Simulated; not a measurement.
# Pt4Ir4Ge4, PBE: a self-consistent calculation at fixed positions

Program: an electronic-structure code (development build), plane waves with its own PAW datasets. The cell is a known structure type with other elements put in, at an estimated volume. It was generated, and needn't be a real material.

## Input

Lengths are in Å, energies in eV and positions fractional. Keys for the starting density, mixing and convergence are left out.

```yaml
crystal:
  lattice:
    - [6.421658, 0.0, 0.0]
    - [0.0, 3.872116, 0.0]
    - [0.0, 0.0, 7.373048]
  atoms:
    - { symbol: Pt, position: [0.9746, 0.25, 0.6787] }
    - { symbol: Pt, position: [0.5254, 0.75, 0.1787] }
    - { symbol: Pt, position: [0.4746, 0.25, 0.8213] }
    - { symbol: Pt, position: [0.0254, 0.75, 0.3213] }
    - { symbol: Ir, position: [0.355, 0.25, 0.4382] }
    - { symbol: Ir, position: [0.145, 0.75, 0.9382] }
    - { symbol: Ir, position: [0.855, 0.25, 0.0618] }
    - { symbol: Ir, position: [0.645, 0.75, 0.5618] }
    - { symbol: Ge, position: [0.7389, 0.25, 0.3753] }
    - { symbol: Ge, position: [0.7611, 0.75, 0.8753] }
    - { symbol: Ge, position: [0.2389, 0.25, 0.1247] }
    - { symbol: Ge, position: [0.2611, 0.75, 0.6247] }
kpoints:
  mp_grid: { grid: [3, 5, 3], shift: [0.5, 0.5, 0.5] }
magnetization:
  spin_polarized: false
scf:
  occupations: { method: fermi_dirac, width: 0.0205 }
  lower_state_search: "off"
hamiltonian:
  pseudopotentials: { kind: paw }
  xc: pbe
basis:
  ecutwfc: 420
```

## Result

- Free energy: -115014.8485 eV per cell, -9584.5707 eV per atom (its zero depends on the PAW datasets)
- Energy extrapolated to zero smearing: -115014.8440 eV per cell
- Valence electrons: 196
- k-points at the start of the run: 12
- Spin: not polarised

Electrons near each atom are the smooth valence density's integral over a sphere (radii in Å: Pt 1.40, Ir 1.40, Ge 1.40). The spheres may overlap, only waves up to 11 Å⁻¹ are summed, and the values aren't ionic charges.

| Atom | Electrons |
|---|---|
| Pt 1 | 16.94 |
| Pt 2 | 16.94 |
| Pt 3 | 16.94 |
| Pt 4 | 16.94 |
| Ir 5 | 16.18 |
| Ir 6 | 16.18 |
| Ir 7 | 16.18 |
| Ir 8 | 16.18 |
| Ge 9 | 13.53 |
| Ge 10 | 13.53 |
| Ge 11 | 13.53 |
| Ge 12 | 13.53 |

Long-wave Fourier components of the smooth valence density, as its integral over the cell times exp(-iG·r), in electrons:

| h k l | d, Å | Re | Im |
|---|---|---|---|
| 1 0 1 | 4.843 | 8.30 | 0.00 |
| 1 0 -1 | 4.843 | 8.30 | 0.00 |
| 0 0 2 | 3.687 | 2.01 | 0.00 |
| 0 1 1 | 3.428 | -2.48 | 0.00 |
| 0 1 -1 | 3.428 | 2.48 | 0.00 |
| 2 0 0 | 3.211 | -6.38 | 0.00 |
| 1 0 2 | 3.197 | -10.6 | 0.00 |
| 1 0 -2 | 3.197 | 10.6 | 0.00 |
| 1 1 1 | 3.024 | -1.00 | 0.00 |
| 1 1 -1 | 3.024 | -1.00 | 0.00 |
| 1 -1 1 | 3.024 | 1.00 | 0.00 |
| 1 -1 -1 | 3.024 | 1.00 | 0.00 |
| 2 0 1 | 2.944 | -1.46 | 0.00 |
| 2 0 -1 | 2.944 | 1.46 | 0.00 |

This state isn't known to be the ground state.
